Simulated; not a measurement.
# Cs4Cl4, PBE: a self-consistent calculation at fixed positions

Program: an electronic-structure code (development build), plane waves with its own PAW datasets. The cell is strained, with displaced atoms. It was generated, and needn't be a real material.

## Input

Lengths are in Å, energies in eV and positions fractional. Keys for the starting density, mixing and convergence are left out.

```yaml
crystal:
  lattice:
    - [-3.414005, 7.247595, 3.413601]
    - [3.484562, -3.779089, 7.208343]
    - [3.410067, 3.638381, -0.033106]
  atoms:
    - { symbol: Cs, position: [0.9889, 0.997591, 0.002772] }
    - { symbol: Cs, position: [0.988452, 0.50087, 0.511241] }
    - { symbol: Cs, position: [0.497183, 0.736325, 0.756919] }
    - { symbol: Cs, position: [0.483814, 0.25133, 0.276531] }
    - { symbol: Cl, position: [0.254284, 0.372224, 0.87442] }
    - { symbol: Cl, position: [0.251714, 0.890807, 0.384879] }
    - { symbol: Cl, position: [0.74665, 0.128596, 0.658228] }
    - { symbol: Cl, position: [0.754121, 0.626046, 0.121984] }
kpoints:
  mp_grid: { grid: [3, 2, 4], shift: [0.5, 0.5, 0.0] }
magnetization:
  spin_polarized: false
scf:
  occupations: { method: methfessel_paxton, width: 0.0241 }
  lower_state_search: "off"
hamiltonian:
  pseudopotentials: { kind: paw }
  xc: pbe
basis:
  ecutwfc: 420
```

## Result

- Free energy: -27016.7881 eV per cell, -3377.0985 eV per atom (its zero depends on the PAW datasets)
- Energy extrapolated to zero smearing: -27016.7881 eV per cell
- Valence electrons: 64
- k-points at the start of the run: 12
- Spin: not polarised

Electrons near each atom are the smooth valence density's integral over a sphere (radii in Å: Cs 1.40, Cl 1.28). The spheres may overlap, only waves up to 11 Å⁻¹ are summed, and the values aren't ionic charges.

| Atom | Electrons |
|---|---|
| Cs 1 | 6.69 |
| Cs 2 | 6.69 |
| Cs 3 | 6.69 |
| Cs 4 | 6.69 |
| Cl 5 | 6.21 |
| Cl 6 | 6.20 |
| Cl 7 | 6.20 |
| Cl 8 | 6.21 |

Long-wave Fourier components of the smooth valence density, as its integral over the cell times exp(-iG·r), in electrons:

| h k l | d, Å | Re | Im |
|---|---|---|---|
| 0 1 0 | 8.690 | -0.23 | -0.55 |
| 1 0 0 | 8.058 | -0.22 | 0.17 |
| 1 -1 0 | 6.545 | 1.54 | -1.01 |
| 1 1 0 | 5.428 | -0.50 | -0.13 |
| 1 0 1 | 4.816 | -0.23 | 1.25 |
| 0 0 1 | 4.695 | 0.06 | 1.42 |
| 1 -1 1 | 4.388 | -0.77 | 1.16 |
| 0 2 0 | 4.345 | 0.62 | -0.78 |
| 0 1 1 | 4.162 | 0.46 | 0.19 |
| 1 -2 0 | 4.160 | -0.77 | -0.48 |
| 0 1 -1 | 4.101 | -0.84 | 1.17 |
| 1 1 1 | 4.056 | -0.71 | 2.23 |
| 2 0 0 | 4.029 | -1.06 | 2.88 |
| 2 -1 0 | 3.945 | -1.32 | -1.09 |

This state isn't known to be the ground state.
